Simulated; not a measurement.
# O2NH3, PBE: a self-consistent calculation at fixed positions

Program: an electronic-structure code (development build), plane waves with its own PAW datasets. The system is an isolated atom, molecule or cluster in a periodic box.

## Input

Lengths are in Å, energies in eV and positions fractional. Keys for the starting density, mixing and convergence are left out.

```yaml
crystal:
  lattice:
    - [13.768554, 0.0, 0.0]
    - [0.0, 13.689627, 0.0]
    - [0.0, 0.0, 13.450571]
  atoms:
    - { symbol: O, position: [0.45690822, 0.462298685, 0.545294348] }
    - { symbol: O, position: [0.410756888, 0.547814545, 0.528384565] }
    - { symbol: "N", position: [0.527353308, 0.461358985, 0.471672669] }
    - { symbol: H, position: [0.432192706, 0.586874904, 0.579532448] }
    - { symbol: H, position: [0.507202428, 0.413125096, 0.420467552] }
    - { symbol: H, position: [0.589243112, 0.437369379, 0.506180528] }
kpoints:
  mp_grid: { grid: [1, 1, 1], shift: [0.0, 0.0, 0.0] }
magnetization:
  spin_polarized: false
scf:
  occupations: { method: fixed }
  lower_state_search: "off"
hamiltonian:
  pseudopotentials: { kind: paw }
  xc: pbe
basis:
  ecutwfc: 420
```

## Result

- Free energy: -1561.5571 eV per cell, -260.2595 eV per atom (its zero depends on the PAW datasets)
- Valence electrons: 20
- k-points at the start of the run: 1
- Spin: not polarised

Electrons near each atom are the smooth valence density's integral over a sphere (radii in Å: O 0.95, N 1.02, H 0.66). The spheres may overlap, only waves up to 11 Å⁻¹ are summed, and the values aren't ionic charges.

| Atom | Electrons |
|---|---|
| O 1 | 6.00 |
| O 2 | 6.04 |
| N 3 | 5.57 |
| H 4 | 1.20 |
| H 5 | 1.02 |
| H 6 | 0.96 |

Long-wave Fourier components of the smooth valence density, as its integral over the cell times exp(-iG·r), in electrons:

| h k l | d, Å | Re | Im |
|---|---|---|---|
| 1 0 0 | 13.769 | -18.2 | -3.83 |
| 0 1 0 | 13.690 | -18.7 | -1.14 |
| 0 0 1 | 13.451 | -19.0 | 1.82 |
| 1 1 0 | 9.708 | 18.1 | 4.91 |
| 1 -1 0 | 9.708 | 15.9 | 2.29 |
| 1 0 1 | 9.621 | 18.6 | 2.09 |
| 1 0 -1 | 9.621 | 15.9 | 5.18 |
| 0 1 1 | 9.594 | 17.3 | -0.68 |
| 0 1 -1 | 9.594 | 18.2 | 2.79 |
| 1 1 1 | 7.872 | -18.1 | -3.08 |
| 1 1 -1 | 7.872 | -16.4 | -6.20 |
| 1 -1 1 | 7.872 | -16.7 | -0.80 |
| 1 -1 -1 | 7.872 | -13.5 | -3.58 |
| 2 0 0 | 6.884 | 13.4 | 6.27 |

This state isn't known to be the ground state.
